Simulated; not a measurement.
# Ta6Sb2, a composed functional: a self-consistent calculation at fixed positions

Program: an electronic-structure code (development build), plane waves with its own PAW datasets. The cell matches entry 1538657 of the Crystallography Open Database, at 1.033 times its volume per atom.

## Input

Lengths are in Å, energies in eV and positions fractional. Keys for the starting density, mixing and convergence are left out.

```yaml
crystal:
  lattice:
    - [5.322118, 0.0, 0.0]
    - [0.0, 5.322118, 0.0]
    - [0.0, 0.0, 5.322118]
  atoms:
    - { symbol: Ta, position: [0.25, 0.0, 0.5] }
    - { symbol: Ta, position: [0.5, 0.75, 0.0] }
    - { symbol: Ta, position: [0.75, 0.0, 0.5] }
    - { symbol: Ta, position: [0.5, 0.25, 0.0] }
    - { symbol: Ta, position: [0.0, 0.5, 0.75] }
    - { symbol: Ta, position: [0.0, 0.5, 0.25] }
    - { symbol: Sb, position: [0.0, 0.0, 0.0] }
    - { symbol: Sb, position: [0.5, 0.5, 0.5] }
kpoints:
  mp_grid: { grid: [2, 2, 2], shift: [0, 0, 0] }
magnetization:
  spin_polarized: false
scf:
  occupations: { method: gaussian, width: 0.0647 }
hamiltonian:
  pseudopotentials: { kind: paw }
  xc:
    exchange: pbe
    correlation: pbe
    exx: { coeff: 0.123, omega: 0.324 }
basis:
  ecutwfc: 420
```

## Result

The hybrid ran on the mesh above. Its free energy and density were then corrected to a 4×4×4 mesh, by adding the change that a PBE run showed between the two meshes.

- Free energy: -72569.2702 eV per cell, -9071.1588 eV per atom (its zero depends on the PAW datasets)
- Valence electrons: 108
- k-points at the start of the run: 4
- Spin: not polarised

Electrons near each atom are the smooth valence density's integral over a sphere (radii in Å: Ta 1.40, Sb 1.40). The spheres may overlap, only waves up to 11 Å⁻¹ are summed, and the values aren't ionic charges.

| Atom | Electrons |
|---|---|
| Ta 1 | 11.28 |
| Ta 2 | 11.28 |
| Ta 3 | 11.28 |
| Ta 4 | 11.28 |
| Ta 5 | 11.28 |
| Ta 6 | 11.28 |
| Sb 7 | 13.36 |
| Sb 8 | 13.36 |

Long-wave Fourier components of the smooth valence density, as its integral over the cell times exp(-iG·r), in electrons:

| h k l | d, Å | Re | Im |
|---|---|---|---|
| 0 1 1 | 3.763 | 4.26 | 0.00 |
| 0 1 -1 | 3.763 | 4.26 | 0.00 |
| 1 0 1 | 3.763 | 4.26 | 0.00 |
| 1 0 -1 | 3.763 | 4.26 | 0.00 |
| 1 1 0 | 3.763 | 4.26 | 0.00 |
| 1 -1 0 | 3.763 | 4.26 | 0.00 |
| 0 0 2 | 2.661 | 27.3 | 0.00 |
| 0 2 0 | 2.661 | 27.3 | 0.00 |
| 2 0 0 | 2.661 | 27.3 | 0.00 |
| 0 1 2 | 2.380 | 18.7 | 0.00 |
| 0 1 -2 | 2.380 | 18.7 | 0.00 |
| 0 2 1 | 2.380 | -18.7 | 0.00 |
| 0 2 -1 | 2.380 | -18.7 | 0.00 |
| 1 0 2 | 2.380 | -18.7 | 0.00 |

This state isn't known to be the ground state.
